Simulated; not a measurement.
# CaIn2, PBE: a self-consistent calculation at fixed positions

Program: an electronic-structure code (development build), plane waves with its own PAW datasets. The cell is a known structure type with other elements put in, at an estimated volume. It was generated, and needn't be a real material.

## Input

Lengths are in Å, energies in eV and positions fractional. Keys for the starting density, mixing and convergence are left out.

```yaml
crystal:
  lattice:
    - [2.157534, 3.736959, 0.0]
    - [-2.157534, 3.736959, 0.0]
    - [0.0, 0.0, 4.920282]
  atoms:
    - { symbol: Ca, position: [0.0, 0.0, 0.0] }
    - { symbol: In, position: [0.3333, 0.3334, 0.5] }
    - { symbol: In, position: [0.6666, 0.6667, 0.5] }
kpoints:
  mp_grid: { grid: [5, 5, 4], shift: [0.0, 0.0, 0.0] }
magnetization:
  spin_polarized: false
scf:
  occupations: { method: gaussian, width: 0.2084 }
  lower_state_search: "off"
hamiltonian:
  pseudopotentials: { kind: paw }
  xc: pbe
basis:
  ecutwfc: 420
```

## Result

- Free energy: -13012.2972 eV per cell, -4337.4324 eV per atom (its zero depends on the PAW datasets)
- Energy extrapolated to zero smearing: -13012.2732 eV per cell
- Valence electrons: 36
- k-points at the start of the run: 27
- Spin: not polarised

Electrons near each atom are the smooth valence density's integral over a sphere (radii in Å: Ca 1.40, In 1.40). The spheres may overlap, only waves up to 11 Å⁻¹ are summed, and the values aren't ionic charges.

| Atom | Electrons |
|---|---|
| Ca 1 | 8.37 |
| In 2 | 11.89 |
| In 3 | 11.89 |

Long-wave Fourier components of the smooth valence density, as the integral over the cell of the density times exp(-iG·r), in electrons:

| h k l | d, Å | Re | Im |
|---|---|---|---|
| 0 0 1 | 4.920 | -13.1 | 0.00 |
| 1 1 0 | 3.737 | -2.44 | 0.00 |
| 0 1 0 | 3.737 | -2.44 | 0.00 |
| 1 0 0 | 3.737 | -2.44 | 0.00 |
| 1 1 1 | 2.976 | 13.0 | 0.00 |
| 1 1 -1 | 2.976 | 13.0 | 0.00 |
| 0 1 1 | 2.976 | 13.0 | 0.00 |
| 0 1 -1 | 2.976 | 13.0 | 0.00 |
| 1 0 1 | 2.976 | 13.0 | 0.00 |
| 1 0 -1 | 2.976 | 13.0 | 0.00 |
| 0 0 2 | 2.460 | 16.9 | 0.00 |
| 1 2 0 | 2.158 | 14.4 | 0.00 |
| 2 1 0 | 2.158 | 14.4 | 0.00 |
| 1 -1 0 | 2.158 | 14.4 | 0.01 |

This state isn't known to be the ground state.
